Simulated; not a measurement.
# Pt4Na2, r2SCAN: a self-consistent calculation at fixed positions

Program: an electronic-structure code (development build), plane waves with its own PAW datasets. The cell is a known structure type with other elements put in, at an estimated volume. It was generated, and needn't be a real material.

## Input

Lengths are in Å, energies in eV and positions fractional. Keys for the starting density, mixing and convergence are left out.

```yaml
crystal:
  lattice:
    - [0.0, 3.731619, 3.731619]
    - [3.731619, 0.0, 3.731619]
    - [3.731619, 3.731619, 0.0]
  atoms:
    - { symbol: Pt, position: [0.625, 0.625, 0.625] }
    - { symbol: Pt, position: [0.125, 0.625, 0.625] }
    - { symbol: Pt, position: [0.625, 0.625, 0.125] }
    - { symbol: Pt, position: [0.625, 0.125, 0.625] }
    - { symbol: Na, position: [0.0, 0.0, 0.0] }
    - { symbol: Na, position: [0.25, 0.25, 0.25] }
kpoints:
  mp_grid: { grid: [4, 4, 4], shift: [0.0, 0.0, 0.0] }
magnetization:
  spin_polarized: false
scf:
  occupations: { method: fermi_dirac }
  lower_state_search: "off"
hamiltonian:
  pseudopotentials: { kind: paw }
  xc: r2scan
basis:
  ecutwfc: 500
```

## Result

- Free energy: -53126.6920 eV per cell, -8854.4487 eV per atom (its zero depends on the PAW datasets)
- Energy extrapolated to zero smearing: -53126.6316 eV per cell
- Valence electrons: 90
- k-points at the start of the run: 8
- Spin: not polarised

Electrons near each atom are the smooth valence density's integral over a sphere (radii in Å: Pt 1.40, Na 1.40). The spheres may overlap, only waves up to 11 Å⁻¹ are summed, and the values aren't ionic charges.

| Atom | Electrons |
|---|---|
| Pt 1 | 17.15 |
| Pt 2 | 17.15 |
| Pt 3 | 17.15 |
| Pt 4 | 17.15 |
| Na 5 | 8.39 |
| Na 6 | 8.39 |

Long-wave Fourier components of the smooth valence density, as its integral over the cell times exp(-iG·r), in electrons:

| h k l | d, Å | Re | Im |
|---|---|---|---|
| 0 1 0 | 4.309 | -12.1 | 12.1 |
| 1 0 0 | 4.309 | -12.1 | 12.1 |
| 0 0 1 | 4.309 | -12.1 | 12.1 |
| 1 1 1 | 4.309 | -12.1 | -12.1 |
| 1 -1 0 | 2.639 | 12.4 | 0.00 |
| 0 1 -1 | 2.639 | 12.4 | 0.00 |
| 1 0 -1 | 2.639 | 12.4 | 0.00 |
| 1 2 1 | 2.639 | 12.4 | 0.00 |
| 2 1 1 | 2.639 | 12.4 | 0.00 |
| 1 1 2 | 2.639 | 12.4 | 0.00 |
| 0 2 1 | 2.250 | 16.7 | 16.7 |
| 1 2 0 | 2.250 | 16.7 | 16.7 |
| 1 -1 1 | 2.250 | 16.7 | -16.7 |
| 1 -1 -1 | 2.250 | 16.7 | 16.7 |

This state isn't known to be the ground state.
